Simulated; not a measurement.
# ScB12, r2SCAN: a self-consistent calculation at fixed positions

Program: an electronic-structure code (development build), plane waves with its own PAW datasets. The cell is a slab in vacuum. It was generated, and needn't be a real material.

## Input

Lengths are in Å, energies in eV and positions fractional. Keys for the starting density, mixing and convergence are left out.

```yaml
crystal:
  lattice:
    - [5.211124, 0.0, 0.0]
    - [-0.020232, -6.958576, 0.0]
    - [0.0, 0.0, 18.72696746]
  atoms:
    - { symbol: Sc, position: [0.914288, 0.081781, 0.45749908] }
    - { symbol: B, position: [0.589766, 0.252182, 0.54047992] }
    - { symbol: B, position: [0.425096, 0.083164, 0.49790347] }
    - { symbol: B, position: [0.594692, 0.908718, 0.54610911] }
    - { symbol: B, position: [0.257198, 0.571474, 0.45621177] }
    - { symbol: B, position: [0.750446, 0.413353, 0.50094762] }
    - { symbol: B, position: [0.576403, 0.578475, 0.45389089] }
    - { symbol: B, position: [0.761155, 0.752674, 0.49937011] }
    - { symbol: B, position: [0.930549, 0.580175, 0.54511646] }
    - { symbol: B, position: [0.087384, 0.411251, 0.5009692] }
    - { symbol: B, position: [0.088745, 0.758292, 0.50175052] }
    - { symbol: B, position: [0.266396, 0.918306, 0.54355532] }
    - { symbol: B, position: [0.250413, 0.248645, 0.54238856] }
kpoints:
  mp_grid: { grid: [4, 3, 1], shift: [0.0, 0.0, 0.0] }
magnetization:
  spin_polarized: false
scf:
  occupations: { method: fermi_dirac }
  lower_state_search: "off"
hamiltonian:
  pseudopotentials: { kind: paw }
  xc: r2scan
efield:
  axis: 3
  dipole_correction: true
basis:
  ecutwfc: 500
```

## Result

- Free energy: -4007.2299 eV per cell, -308.2485 eV per atom (its zero depends on the PAW datasets)
- Energy extrapolated to zero smearing: -4007.1376 eV per cell
- Valence electrons: 47
- k-points at the start of the run: 7
- Spin: not polarised

Electrons near each atom are the smooth valence density's integral over a sphere (radii in Å: Sc 1.40, B 1.15). The spheres may overlap, only waves up to 11 Å⁻¹ are summed, and the values aren't ionic charges.

| Atom | Electrons |
|---|---|
| Sc 1 | 9.46 |
| B 2 | 3.17 |
| B 3 | 3.45 |
| B 4 | 3.03 |
| B 5 | 3.03 |
| B 6 | 3.52 |
| B 7 | 2.98 |
| B 8 | 3.43 |
| B 9 | 3.20 |
| B 10 | 3.59 |
| B 11 | 3.43 |
| B 12 | 3.15 |
| B 13 | 3.09 |

Long-wave Fourier components of the smooth valence density, as its integral over the cell times exp(-iG·r), in electrons:

| h k l | d, Å | Re | Im |
|---|---|---|---|
| 0 0 1 | 18.727 | -45.0 | -0.40 |
| 0 0 2 | 9.364 | 39.3 | 0.83 |
| 0 1 0 | 6.959 | 3.65 | -2.29 |
| 0 1 1 | 6.523 | -3.74 | 2.01 |
| 0 1 -1 | 6.523 | -3.21 | 2.41 |
| 0 0 3 | 6.242 | -31.3 | -1.30 |
| 0 1 2 | 5.585 | 3.52 | -1.48 |
| 0 1 -2 | 5.585 | 2.43 | -2.49 |
| 1 0 0 | 5.211 | 5.17 | 3.17 |
| 1 0 1 | 5.020 | -3.99 | -4.78 |
| 1 0 -1 | 5.020 | -6.14 | -1.39 |
| 0 0 4 | 4.682 | 22.4 | 1.76 |
| 0 1 3 | 4.647 | -3.04 | 0.65 |
| 0 1 -3 | 4.647 | -1.35 | 2.56 |

This state isn't known to be the ground state.
